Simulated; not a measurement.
# Ba2Ti2O6, PBE +U: a self-consistent calculation at fixed positions

Program: an electronic-structure code (development build), plane waves with its own PAW datasets. The cell matches entry 1507757 of the Crystallography Open Database, at 0.995 times its volume per atom.

## Input

Lengths are in Å, energies in eV and positions fractional. Keys for the starting density, mixing and convergence are left out.

```yaml
crystal:
  lattice:
    - [3.99996208, 0.0, 0.0]
    - [0.0, 3.99996208, 0.0]
    - [0.0, 0.0, 7.99992416]
  atoms:
    - { symbol: Ba, position: [0.5, 0.5, 0.25] }
    - { symbol: Ba, position: [0.5, 0.5, 0.75] }
    - { symbol: Ti, position: [0.0, 0.0, 0.0] }
    - { symbol: Ti, position: [0.0, 0.0, 0.5] }
    - { symbol: O, position: [0.5, 0.0, 0.0] }
    - { symbol: O, position: [0.5, 0.0, 0.5] }
    - { symbol: O, position: [0.0, 0.5, 0.0] }
    - { symbol: O, position: [0.0, 0.5, 0.5] }
    - { symbol: O, position: [0.0, 0.0, 0.25] }
    - { symbol: O, position: [0.0, 0.0, 0.75] }
kpoints:
  mp_grid: { grid: [5, 5, 3], shift: [0.5, 0.5, 0.5] }
magnetization:
  spin_polarized: true
scf:
  occupations: { method: fermi_dirac }
hamiltonian:
  pseudopotentials: { kind: paw }
  xc: pbe
  hubbard:
    projectors: all-electron-ortho-atomic
    sites: [{ species: Ti, l: d, u: 7.32, j: 0.57 }]
basis:
  ecutwfc: 420
```

## Result

- Free energy: -20307.6843 eV per cell, -2030.7684 eV per atom (its zero depends on the PAW datasets)
- Energy extrapolated to zero smearing: -20307.6843 eV per cell
- Valence electrons: 80
- k-points at the start of the run: 12
- Spin: collinear, with every site's spin moment under 0.01 μB

Electrons near each atom are the smooth valence density's integral over a sphere (radii in Å: Ba 1.40, Ti 1.40, O 0.95). The spheres may overlap, only waves up to 11 Å⁻¹ are summed, and the values aren't ionic charges.

| Atom | Electrons |
|---|---|
| Ba 1 | 7.47 |
| Ba 2 | 7.47 |
| Ti 3 | 11.51 |
| Ti 4 | 11.51 |
| O 5 | 5.74 |
| O 6 | 5.74 |
| O 7 | 5.74 |
| O 8 | 5.74 |
| O 9 | 5.74 |
| O 10 | 5.74 |

Long-wave Fourier components of the smooth valence density, as its integral over the cell times exp(-iG·r), in electrons:

| h k l | d, Å | Re | Im |
|---|---|---|---|
| 0 0 2 | 4.000 | 16.8 | 0.00 |
| 0 1 0 | 4.000 | 16.8 | 0.00 |
| 1 0 0 | 4.000 | 16.8 | 0.00 |
| 0 1 2 | 2.828 | 10.8 | 0.00 |
| 0 1 -2 | 2.828 | 10.8 | 0.00 |
| 1 0 2 | 2.828 | 10.8 | 0.00 |
| 1 0 -2 | 2.828 | 10.8 | 0.00 |
| 1 1 0 | 2.828 | 10.8 | 0.00 |
| 1 -1 0 | 2.828 | 10.8 | 0.00 |
| 1 1 2 | 2.309 | -14.3 | 0.00 |
| 1 1 -2 | 2.309 | -14.3 | 0.00 |
| 1 -1 2 | 2.309 | -14.3 | 0.00 |
| 1 -1 -2 | 2.309 | -14.3 | 0.00 |
| 0 0 4 | 2.000 | 29.6 | 0.00 |

This state isn't known to be the ground state.
